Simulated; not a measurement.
# CsCl, r2SCAN: a self-consistent calculation at fixed positions

Program: an electronic-structure code (development build), plane waves with its own PAW datasets. The system is an isolated atom, molecule or cluster in a periodic box.

## Input

Lengths are in Å, energies in eV and positions fractional. Keys for the starting density, mixing and convergence are left out.

```yaml
crystal:
  lattice:
    - [14.311158, 0.0, 0.0]
    - [0.0, 13.78454, 0.0]
    - [0.0, 0.0, 8.775154]
  atoms:
    - { symbol: Cs, position: [0.187451, 0.698634, 0.792435] }
    - { symbol: Cl, position: [0.46113, 0.866946, 0.806097] }
kpoints:
  mp_grid: { grid: [1, 1, 1], shift: [0.0, 0.0, 0.0] }
magnetization:
  spin_polarized: false
scf:
  occupations: { method: fermi_dirac, width: 0.0938 }
  lower_state_search: "off"
hamiltonian:
  pseudopotentials: { kind: paw }
  xc: r2scan
basis:
  ecutwfc: 500
```

## Result

- Free energy: -6770.6624 eV per cell, -3385.3312 eV per atom (its zero depends on the PAW datasets)
- Energy extrapolated to zero smearing: -6770.6618 eV per cell
- Valence electrons: 16
- k-points at the start of the run: 1
- Spin: not polarised

Electrons near each atom are the smooth valence density's integral over a sphere (radii in Å: Cs 1.40, Cl 1.28). The spheres may overlap, only waves up to 11 Å⁻¹ are summed, and the values aren't ionic charges.

| Atom | Electrons |
|---|---|
| Cs 1 | 6.66 |
| Cl 2 | 6.14 |

Long-wave Fourier components of the smooth valence density, as its integral over the cell times exp(-iG·r), in electrons:

| h k l | d, Å | Re | Im |
|---|---|---|---|
| 1 0 0 | 14.311 | -4.41 | -9.04 |
| 0 1 0 | 13.784 | 2.61 | 13.0 |
| 1 1 0 | 9.928 | 2.20 | -1.62 |
| 1 -1 0 | 9.928 | -13.4 | 3.53 |
| 0 0 1 | 8.775 | 4.37 | 13.7 |
| 1 0 1 | 7.481 | 6.17 | -5.94 |
| 1 0 -1 | 7.481 | -9.36 | 1.40 |
| 0 1 1 | 7.402 | -10.1 | 5.65 |
| 0 1 -1 | 7.402 | 12.1 | 1.32 |
| 2 0 0 | 7.156 | 1.14 | -1.58 |
| 0 2 0 | 6.892 | -6.10 | 2.58 |
| 1 1 1 | 6.575 | 1.54 | 1.08 |
| 1 1 -1 | 6.575 | -1.02 | -2.81 |
| 1 -1 1 | 6.575 | -6.61 | -10.4 |

This state isn't known to be the ground state.
